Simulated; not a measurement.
# Au, PBE: a self-consistent calculation at fixed positions

Program: an electronic-structure code (development build), plane waves with its own PAW datasets. The system is an isolated atom, molecule or cluster in a periodic box.

## Input

Lengths are in Å, energies in eV and positions fractional. Keys for the starting density, mixing and convergence are left out.

```yaml
crystal:
  lattice:
    - [8.344753, 0.0, 0.0]
    - [0.0, 8.71187, 0.0]
    - [0.0, 0.0, 8.929966]
  atoms:
    - { symbol: Au, position: [0.5, 0.5, 0.5], spin: -3.0 }
kpoints:
  mp_grid: { grid: [1, 1, 1], shift: [0.0, 0.0, 0.0] }
magnetization:
  spin_polarized: true
scf:
  occupations: { method: fermi_dirac }
  lower_state_search: "off"
hamiltonian:
  pseudopotentials: { kind: paw }
  xc: pbe
basis:
  ecutwfc: 420
```

## Result

- Free energy: -13146.2950 eV per cell, -13146.2950 eV per atom (its zero depends on the PAW datasets)
- Valence electrons: 19
- Spin: collinear
- Total spin moment of the cell: about -0.9 μB

Electrons near each atom are the smooth valence density's integral over a sphere (radii in Å: Au 1.40). The spheres may overlap, only waves up to 11 Å⁻¹ are summed, and the values aren't ionic charges. The spin moments are the program's own, from other spheres that don't overlap.

| Atom | Electrons | Spin moment, μB |
|---|---|---|
| Au 1 | 17.55 | -0.93 |

Long-wave Fourier components of the smooth valence density, as its integral over the cell times exp(-iG·r), in electrons:

| h k l | d, Å | Re | Im |
|---|---|---|---|
| 0 0 1 | 8.930 | -17.9 | 0.00 |
| 0 1 0 | 8.712 | -17.8 | 0.00 |
| 1 0 0 | 8.345 | -17.7 | 0.00 |
| 0 1 1 | 6.236 | 16.8 | 0.00 |
| 0 1 -1 | 6.236 | 16.8 | 0.00 |
| 1 0 1 | 6.097 | 16.7 | 0.00 |
| 1 0 -1 | 6.097 | 16.7 | 0.00 |
| 1 1 0 | 6.026 | 16.7 | 0.00 |
| 1 -1 0 | 6.026 | 16.7 | 0.00 |
| 1 1 1 | 4.995 | -15.8 | 0.00 |
| 1 1 -1 | 4.995 | -15.8 | 0.00 |
| 1 -1 1 | 4.995 | -15.8 | 0.00 |
| 1 -1 -1 | 4.995 | -15.8 | 0.00 |
| 0 0 2 | 4.465 | 15.1 | 0.00 |

This state isn't known to be the ground state.
